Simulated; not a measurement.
# H2La, PBE: a self-consistent calculation at fixed positions

Program: an electronic-structure code (development build), plane waves with its own PAW datasets. The cell is strained, with displaced atoms. It was generated, and needn't be a real material.

## Input

Lengths are in Å, energies in eV and positions fractional. Keys for the starting density, mixing and convergence are left out.

```yaml
crystal:
  lattice:
    - [0.03162, 2.76665, 2.73708]
    - [2.831438, -0.027321, 2.796021]
    - [2.807428, 2.80158, -0.00331]
  atoms:
    - { symbol: H, position: [0.23998, 0.247602, 0.267614] }
    - { symbol: H, position: [0.776034, 0.745023, 0.737561] }
    - { symbol: La, position: [0.945772, 0.037109, 0.023662] }
kpoints:
  mp_grid: { grid: [6, 6, 6], shift: [0.0, 0.0, 0.5] }
magnetization:
  spin_polarized: false
scf:
  occupations: { method: fermi_dirac }
  lower_state_search: "off"
hamiltonian:
  pseudopotentials: { kind: paw }
  xc: pbe
basis:
  ecutwfc: 420
```

## Result

- Free energy: -6283.5922 eV per cell, -2094.5307 eV per atom (its zero depends on the PAW datasets)
- Energy extrapolated to zero smearing: -6283.5745 eV per cell
- Valence electrons: 13
- k-points at the start of the run: 108
- Spin: not polarised

Electrons near each atom are the smooth valence density's integral over a sphere (radii in Å: H 0.66, La 1.40). The spheres may overlap, only waves up to 11 Å⁻¹ are summed, and the values aren't ionic charges.

| Atom | Electrons |
|---|---|
| H 1 | 0.68 |
| H 2 | 0.68 |
| La 3 | 8.21 |

Long-wave Fourier components of the smooth valence density, as its integral over the cell times exp(-iG·r), in electrons:

| h k l | d, Å | Re | Im |
|---|---|---|---|
| 0 1 0 | 3.264 | 4.41 | -1.04 |
| 0 0 1 | 3.227 | 4.26 | -0.65 |
| 1 1 1 | 3.221 | 4.43 | -0.18 |
| 1 0 0 | 3.173 | 4.28 | 1.43 |
| 0 1 1 | 2.803 | 1.86 | -1.36 |
| 1 0 1 | 2.797 | 2.04 | 0.79 |
| 1 1 0 | 2.767 | 2.03 | 0.41 |
| 0 1 -1 | 1.990 | 2.39 | -0.08 |
| 1 2 1 | 1.989 | 2.35 | -0.40 |
| 1 1 2 | 1.983 | 2.35 | -0.32 |
| 1 -1 0 | 1.977 | 2.13 | 0.68 |
| 1 0 -1 | 1.950 | 2.08 | 0.58 |
| 2 1 1 | 1.946 | 2.17 | 0.30 |
| 0 2 1 | 1.700 | 0.57 | -0.34 |

This state isn't known to be the ground state.
